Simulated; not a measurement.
# Cu2Ge2Ni, PBE: a self-consistent calculation at fixed positions

Program: an electronic-structure code (development build), plane waves with its own PAW datasets. The cell is a known structure type with other elements put in, then strained and with its atoms displaced. It was generated, and needn't be a real material.

## Input

Lengths are in Å, energies in eV and positions fractional. Keys for the starting density, mixing and convergence are left out.

```yaml
crystal:
  lattice:
    - [0.000387, 3.833933, -0.077293]
    - [4.008773, 0.000387, 0.067246]
    - [1.919708, 2.014714, -4.947605]
  atoms:
    - { symbol: Cu, position: [0.743126, 0.237381, 0.490833] }
    - { symbol: Cu, position: [0.307489, 0.77911, 0.435545] }
    - { symbol: Ge, position: [0.411766, 0.433391, 0.222967] }
    - { symbol: Ge, position: [0.573784, 0.560044, 0.82151] }
    - { symbol: Ni, position: [0.996127, 0.946234, 0.011212] }
kpoints:
  mp_grid: { grid: [5, 5, 4], shift: [0.5, 0.0, 0.5] }
magnetization:
  spin_polarized: false
scf:
  occupations: { method: fermi_dirac }
  lower_state_search: "off"
hamiltonian:
  pseudopotentials: { kind: paw }
  xc: pbe
basis:
  ecutwfc: 420
```

## Result

- Free energy: -27676.6247 eV per cell, -5535.3249 eV per atom (its zero depends on the PAW datasets)
- Energy extrapolated to zero smearing: -27676.5857 eV per cell
- Valence electrons: 84
- k-points at the start of the run: 50
- Spin: not polarised

Electrons near each atom are the smooth valence density's integral over a sphere (radii in Å: Cu 1.40, Ge 1.40, Ni 1.38). The spheres may overlap, only waves up to 11 Å⁻¹ are summed, and the values aren't ionic charges.

| Atom | Electrons |
|---|---|
| Cu 1 | 18.66 |
| Cu 2 | 18.83 |
| Ge 3 | 13.93 |
| Ge 4 | 13.32 |
| Ni 5 | 17.17 |

Long-wave Fourier components of the smooth valence density, as its integral over the cell times exp(-iG·r), in electrons:

| h k l | d, Å | Re | Im |
|---|---|---|---|
| 0 0 1 | 4.938 | -9.42 | -9.87 |
| 0 1 0 | 3.758 | -1.77 | 4.34 |
| 0 1 1 | 3.670 | 1.78 | 5.84 |
| 1 0 1 | 3.621 | 0.11 | 0.87 |
| 1 0 0 | 3.525 | -9.97 | 0.51 |
| 1 1 1 | 2.771 | 2.16 | 1.92 |
| 1 -1 0 | 2.768 | 3.02 | -0.59 |
| 0 1 -1 | 2.587 | 5.24 | 7.51 |
| 1 0 2 | 2.548 | 23.3 | -2.00 |
| 0 1 2 | 2.502 | 15.5 | -2.17 |
| 1 -1 1 | 2.470 | 44.2 | -2.19 |
| 0 0 2 | 2.469 | 20.9 | 13.1 |
| 1 0 -1 | 2.449 | 24.2 | -1.92 |
| 1 1 2 | 2.422 | 36.2 | 9.32 |

This state isn't known to be the ground state.
